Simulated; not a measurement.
# K2La2O4, r2SCAN: a self-consistent calculation at fixed positions

Program: an electronic-structure code (development build), plane waves with its own PAW datasets. The cell is a slab in vacuum. It was generated, and needn't be a real material.

## Input

Lengths are in Å, energies in eV and positions fractional. Keys for the starting density, mixing and convergence are left out.

```yaml
crystal:
  lattice:
    - [3.687938, 0.0, 0.0]
    - [-1.844178, -6.302573, 0.0]
    - [0.0, 0.0, 18.389633]
  atoms:
    - { symbol: K, position: [0.798255, 0.022819, 0.067314] }
    - { symbol: K, position: [0.392153, 0.120655, 0.23541] }
    - { symbol: La, position: [0.124437, 0.580065, 0.156415] }
    - { symbol: La, position: [0.615171, 0.663354, 0.323271] }
    - { symbol: O, position: [0.172172, 0.72918, 0.025083] }
    - { symbol: O, position: [0.708226, 0.819712, 0.190796] }
    - { symbol: O, position: [0.506053, 0.328888, 0.09848] }
    - { symbol: O, position: [0.996969, 0.424811, 0.276101] }
kpoints:
  mp_grid: { grid: [5, 3, 1], shift: [0.0, 0.5, 0.0] }
magnetization:
  spin_polarized: false
scf:
  occupations: { method: gaussian, width: 0.0219 }
  lower_state_search: "off"
hamiltonian:
  pseudopotentials: { kind: paw }
  xc: r2scan
basis:
  ecutwfc: 500
```

## Result

- Free energy: -17890.8526 eV per cell, -2236.3566 eV per atom (its zero depends on the PAW datasets)
- Energy extrapolated to zero smearing: -17890.8500 eV per cell
- Valence electrons: 64
- k-points at the start of the run: 8
- Spin: not polarised

Electrons near each atom are the smooth valence density's integral over a sphere (radii in Å: K 1.40, La 1.40, O 0.95). The spheres may overlap, only waves up to 11 Å⁻¹ are summed, and the values aren't ionic charges.

| Atom | Electrons |
|---|---|
| K 1 | 7.89 |
| K 2 | 7.90 |
| La 3 | 8.20 |
| La 4 | 8.13 |
| O 5 | 5.34 |
| O 6 | 5.63 |
| O 7 | 5.49 |
| O 8 | 5.62 |

Long-wave Fourier components of the smooth valence density, as the integral over the cell of the density times exp(-iG·r), in electrons:

| h k l | d, Å | Re | Im |
|---|---|---|---|
| 0 0 1 | 18.390 | 22.2 | -46.5 |
| 0 0 2 | 9.195 | -14.4 | -18.5 |
| 0 1 0 | 6.303 | -4.83 | 8.04 |
| 0 0 3 | 6.130 | 1.24 | -0.44 |
| 0 1 1 | 5.962 | 7.74 | 7.16 |
| 0 1 -1 | 5.962 | -0.34 | -4.18 |
| 0 1 2 | 5.199 | 3.65 | -2.45 |
| 0 1 -2 | 5.199 | 8.00 | 4.90 |
| 0 0 4 | 4.597 | 3.80 | -10.5 |
| 0 1 3 | 4.394 | -0.71 | 2.11 |
| 0 1 -3 | 4.394 | -2.11 | 5.64 |
| 0 1 4 | 3.714 | 2.60 | 1.25 |
| 0 1 -4 | 3.714 | 8.04 | -2.55 |
| 0 0 5 | 3.678 | -3.88 | -7.28 |

This state isn't known to be the ground state.
